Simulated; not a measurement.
# Pd3YbB, a composed functional: a self-consistent calculation at fixed positions

Program: an electronic-structure code (development build), plane waves with its own PAW datasets. The cell is a known structure type with other elements put in, at an estimated volume. It was generated, and needn't be a real material.

## Input

Lengths are in Å, energies in eV and positions fractional. Keys for the starting density, mixing and convergence are left out.

```yaml
crystal:
  lattice:
    - [4.04158314, 0.0, 0.0]
    - [0.0, 4.04158314, 0.0]
    - [0.0, 0.0, 4.04158314]
  atoms:
    - { symbol: Pd, position: [0.0, 0.5, 0.5], spin: 1.0 }
    - { symbol: Pd, position: [0.5, 0.0, 0.5], spin: 1.0 }
    - { symbol: Pd, position: [0.5, 0.5, 0.0], spin: 1.0 }
    - { symbol: Yb, position: [0.0, 0.0, 0.0], spin: 1.0 }
    - { symbol: B, position: [0.5, 0.5, 0.5] }
kpoints:
  mp_grid: { grid: [3, 3, 3], shift: [0, 0, 0] }
magnetization:
  spin_polarized: true
scf:
  occupations: { method: fermi_dirac }
hamiltonian:
  pseudopotentials: { kind: paw }
  xc: { exchange: pbesol, correlation: pbesol, exx: { coeff: 0.237 } }
basis:
  ecutwfc: 420
```

## Result

The hybrid ran on the mesh above. Its free energy and density were then corrected to a 5×5×5 mesh, by adding the change that a PBEsol run showed between the two meshes.

- Free energy: -34639.1377 eV per cell, -6927.8275 eV per atom (its zero depends on the PAW datasets)
- Valence electrons: 81
- k-points at the start of the run: 4
- Spin: collinear, with every site's spin moment under 0.01 μB

Electrons near each atom are the smooth valence density's integral over a sphere (radii in Å: Pd 1.40, Yb 1.40, B 1.15). The spheres may overlap, only waves up to 11 Å⁻¹ are summed, and the values aren't ionic charges.

| Atom | Electrons |
|---|---|
| Pd 1 | 17.86 |
| Pd 2 | 17.86 |
| Pd 3 | 17.86 |
| Yb 4 | 22.45 |
| B 5 | 3.69 |

Long-wave Fourier components of the smooth valence density, as its integral over the cell times exp(-iG·r), in electrons:

| h k l | d, Å | Re | Im |
|---|---|---|---|
| 0 0 1 | 4.042 | 3.21 | 0.00 |
| 0 1 0 | 4.042 | 3.21 | 0.00 |
| 1 0 0 | 4.042 | 3.21 | 0.00 |
| 0 1 1 | 2.858 | 6.10 | 0.00 |
| 0 1 -1 | 2.858 | 6.10 | 0.00 |
| 1 0 1 | 2.858 | 6.10 | 0.00 |
| 1 0 -1 | 2.858 | 6.10 | 0.00 |
| 1 1 0 | 2.858 | 6.10 | 0.00 |
| 1 -1 0 | 2.858 | 6.10 | 0.00 |
| 1 1 1 | 2.333 | 40.4 | 0.00 |
| 1 1 -1 | 2.333 | 40.4 | 0.00 |
| 1 -1 1 | 2.333 | 40.4 | 0.00 |
| 1 -1 -1 | 2.333 | 40.4 | 0.00 |
| 0 0 2 | 2.021 | 35.1 | 0.00 |

This state isn't known to be the ground state.
